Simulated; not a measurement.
# ZnSe2, r2SCAN: a self-consistent calculation at fixed positions

Program: an electronic-structure code (development build), plane waves with its own PAW datasets. The cell is a known structure type with other elements put in, at an estimated volume. It was generated, and needn't be a real material.

## Input

Lengths are in Å, energies in eV and positions fractional. Keys for the starting density, mixing and convergence are left out.

```yaml
crystal:
  lattice:
    - [3.73602, 0.0, 0.0]
    - [-1.86801, 3.235488, 0.0]
    - [0.0, -2.156989, 5.950307]
  atoms:
    - { symbol: Zn, position: [0.0, 0.0, 0.0] }
    - { symbol: Se, position: [0.25, 0.5, 0.75] }
    - { symbol: Se, position: [0.75, 0.5, 0.25] }
kpoints:
  mp_grid: { grid: [6, 6, 3], shift: [0.0, 0.0, 0.0] }
magnetization:
  spin_polarized: false
scf:
  occupations: { method: tetrahedron }
  lower_state_search: "off"
hamiltonian:
  pseudopotentials: { kind: paw }
  xc: r2scan
basis:
  ecutwfc: 500
```

## Result

- Free energy: -14281.8808 eV per cell, -4760.6269 eV per atom (its zero depends on the PAW datasets)
- Valence electrons: 44
- k-points at the start of the run: 34
- Spin: not polarised

Electrons near each atom are the smooth valence density's integral over a sphere (radii in Å: Zn 1.40, Se 1.40). The spheres may overlap, only waves up to 11 Å⁻¹ are summed, and the values aren't ionic charges.

| Atom | Electrons |
|---|---|
| Zn 1 | 11.22 |
| Se 2 | 14.83 |
| Se 3 | 14.83 |

Long-wave Fourier components of the smooth valence density, as its integral over the cell times exp(-iG·r), in electrons:

| h k l | d, Å | Re | Im |
|---|---|---|---|
| 0 0 1 | 5.950 | 10.7 | 0.00 |
| 0 1 -1 | 3.184 | 8.64 | 0.00 |
| 1 0 0 | 3.184 | 8.64 | 0.00 |
| 1 -1 0 | 3.184 | 8.64 | 0.00 |
| 0 1 0 | 3.042 | -13.4 | 0.00 |
| 1 0 -1 | 3.042 | -13.4 | 0.00 |
| 1 -1 1 | 3.042 | -13.4 | 0.00 |
| 0 0 2 | 2.975 | -13.2 | 0.00 |
| 0 1 -2 | 2.619 | 27.4 | 0.00 |
| 1 0 1 | 2.619 | 27.4 | 0.00 |
| 1 -1 -1 | 2.619 | 27.4 | 0.00 |
| 0 1 1 | 2.397 | 7.25 | 0.00 |
| 1 0 -2 | 2.397 | 7.25 | 0.00 |
| 1 -1 2 | 2.397 | 7.25 | 0.00 |

This state isn't known to be the ground state.
